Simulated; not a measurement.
# Si2N, revPBE: a self-consistent calculation at fixed positions

Program: an electronic-structure code (development build), plane waves with its own PAW datasets. The cell is a known structure type with other elements put in, at an estimated volume. It was generated, and needn't be a real material.

## Input

Lengths are in Å, energies in eV and positions fractional. Keys for the starting density, mixing and convergence are left out.

```yaml
crystal:
  lattice:
    - [3.335062, 0.0, 0.0]
    - [-1.667531, 2.888253, 0.0]
    - [0.0, 0.0, 3.60258]
  atoms:
    - { symbol: Si, position: [0.3333, 0.6667, 0.5] }
    - { symbol: Si, position: [0.6666, 0.3333, 0.5] }
    - { symbol: "N", position: [0.0, 0.0, 0.0] }
kpoints:
  mp_grid: { grid: [6, 6, 5], shift: [0.0, 0.0, 0.5] }
magnetization:
  spin_polarized: false
scf:
  occupations: { method: fermi_dirac, width: 0.0672 }
  lower_state_search: "off"
hamiltonian:
  pseudopotentials: { kind: paw }
  xc: revpbe
basis:
  ecutwfc: 420
```

## Result

- Free energy: -1652.8405 eV per cell, -550.9468 eV per atom (its zero depends on the PAW datasets)
- Energy extrapolated to zero smearing: -1652.8234 eV per cell
- Valence electrons: 13
- k-points at the start of the run: 39
- Spin: not polarised

Electrons near each atom are the smooth valence density's integral over a sphere (radii in Å: Si 1.40, N 1.02). The spheres may overlap, only waves up to 11 Å⁻¹ are summed, and the values aren't ionic charges.

| Atom | Electrons |
|---|---|
| Si 1 | 4.54 |
| Si 2 | 4.54 |
| N 3 | 4.43 |

Long-wave Fourier components of the smooth valence density, as its integral over the cell times exp(-iG·r), in electrons:

| h k l | d, Å | Re | Im |
|---|---|---|---|
| 0 0 1 | 3.603 | 0.34 | 0.00 |
| 0 1 0 | 2.888 | 2.23 | 0.00 |
| 1 0 0 | 2.888 | 2.23 | 0.00 |
| 1 -1 0 | 2.888 | 2.23 | 0.00 |
| 0 1 1 | 2.253 | 2.80 | 0.00 |
| 0 1 -1 | 2.253 | 2.80 | 0.00 |
| 1 0 1 | 2.253 | 2.80 | 0.00 |
| 1 0 -1 | 2.253 | 2.80 | 0.00 |
| 1 -1 1 | 2.253 | 2.80 | 0.00 |
| 1 -1 -1 | 2.253 | 2.80 | 0.00 |
| 0 0 2 | 1.801 | 1.95 | 0.00 |
| 1 1 0 | 1.667 | 0.71 | 0.00 |
| 1 -2 0 | 1.667 | 0.71 | 0.00 |
| 2 -1 0 | 1.667 | 0.71 | 0.00 |

This state isn't known to be the ground state.
